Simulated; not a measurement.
# O6Pb2Ti2, r2SCAN: a self-consistent calculation at fixed positions

Program: an electronic-structure code (development build), plane waves with its own PAW datasets. The cell matches entry 1521255 of the Crystallography Open Database, at 1.014 times its volume per atom.

## Input

Lengths are in Å, energies in eV and positions fractional. Keys for the starting density, mixing and convergence are left out.

```yaml
crystal:
  lattice:
    - [3.9217502, 0.0, 0.0]
    - [0.0, 7.8435004, 0.0]
    - [0.0, 0.0, 4.15370597]
  atoms:
    - { symbol: O, position: [0.5, 0.0, 0.613], spin: 0.0 }
    - { symbol: O, position: [0.5, 0.5, 0.613], spin: 0.0 }
    - { symbol: O, position: [0.0, 0.25, 0.613], spin: 0.0 }
    - { symbol: O, position: [0.0, 0.75, 0.613], spin: 0.0 }
    - { symbol: O, position: [0.5, 0.25, 0.1339], spin: 0.0 }
    - { symbol: O, position: [0.5, 0.75, 0.1339], spin: 0.0 }
    - { symbol: Pb, position: [0.0, 0.0, 0.0], spin: 0.0 }
    - { symbol: Pb, position: [0.0, 0.5, 0.0], spin: 0.0 }
    - { symbol: Ti, position: [0.5, 0.25, 0.5281], spin: 1.0 }
    - { symbol: Ti, position: [0.5, 0.75, 0.5281], spin: 1.0 }
kpoints:
  mp_grid: { grid: [5, 3, 4], shift: [0.0, 0.5, 0.5] }
magnetization:
  spin_polarized: true
scf:
  occupations: { method: fermi_dirac }
hamiltonian:
  pseudopotentials: { kind: paw }
  xc: r2scan
basis:
  ecutwfc: 500
```

## Result

- Free energy: -32271.3448 eV per cell, -3227.1345 eV per atom (its zero depends on the PAW datasets)
- Energy extrapolated to zero smearing: -32271.3448 eV per cell
- Valence electrons: 88
- k-points at the start of the run: 12
- Spin: collinear, with every site's spin moment under 0.01 μB

Electrons near each atom are the smooth valence density's integral over a sphere (radii in Å: O 0.95, Pb 1.40, Ti 1.40). The spheres may overlap, only waves up to 11 Å⁻¹ are summed, and the values aren't ionic charges.

| Atom | Electrons |
|---|---|
| O 1 | 5.74 |
| O 2 | 5.74 |
| O 3 | 5.74 |
| O 4 | 5.74 |
| O 5 | 5.83 |
| O 6 | 5.83 |
| Pb 7 | 11.81 |
| Pb 8 | 11.81 |
| Ti 9 | 12.41 |
| Ti 10 | 12.41 |

Long-wave Fourier components of the smooth valence density, as its integral over the cell times exp(-iG·r), in electrons:

| h k l | d, Å | Re | Im |
|---|---|---|---|
| 0 0 1 | 4.154 | -7.03 | 8.85 |
| 0 2 0 | 3.922 | -8.67 | 0.00 |
| 1 0 0 | 3.922 | -8.67 | 0.00 |
| 0 2 1 | 2.852 | 21.9 | 4.07 |
| 0 2 -1 | 2.852 | 21.9 | -4.07 |
| 1 0 1 | 2.852 | 21.9 | 4.07 |
| 1 0 -1 | 2.852 | 21.9 | -4.07 |
| 1 2 0 | 2.773 | 18.5 | 0.00 |
| 1 -2 0 | 2.773 | 18.5 | 0.00 |
| 1 2 1 | 2.306 | 15.6 | -13.1 |
| 1 2 -1 | 2.306 | 15.6 | 13.1 |
| 1 -2 1 | 2.306 | 15.6 | -13.1 |
| 1 -2 -1 | 2.306 | 15.6 | 13.1 |
| 0 0 2 | 2.077 | 19.7 | -22.6 |

This state isn't known to be the ground state.
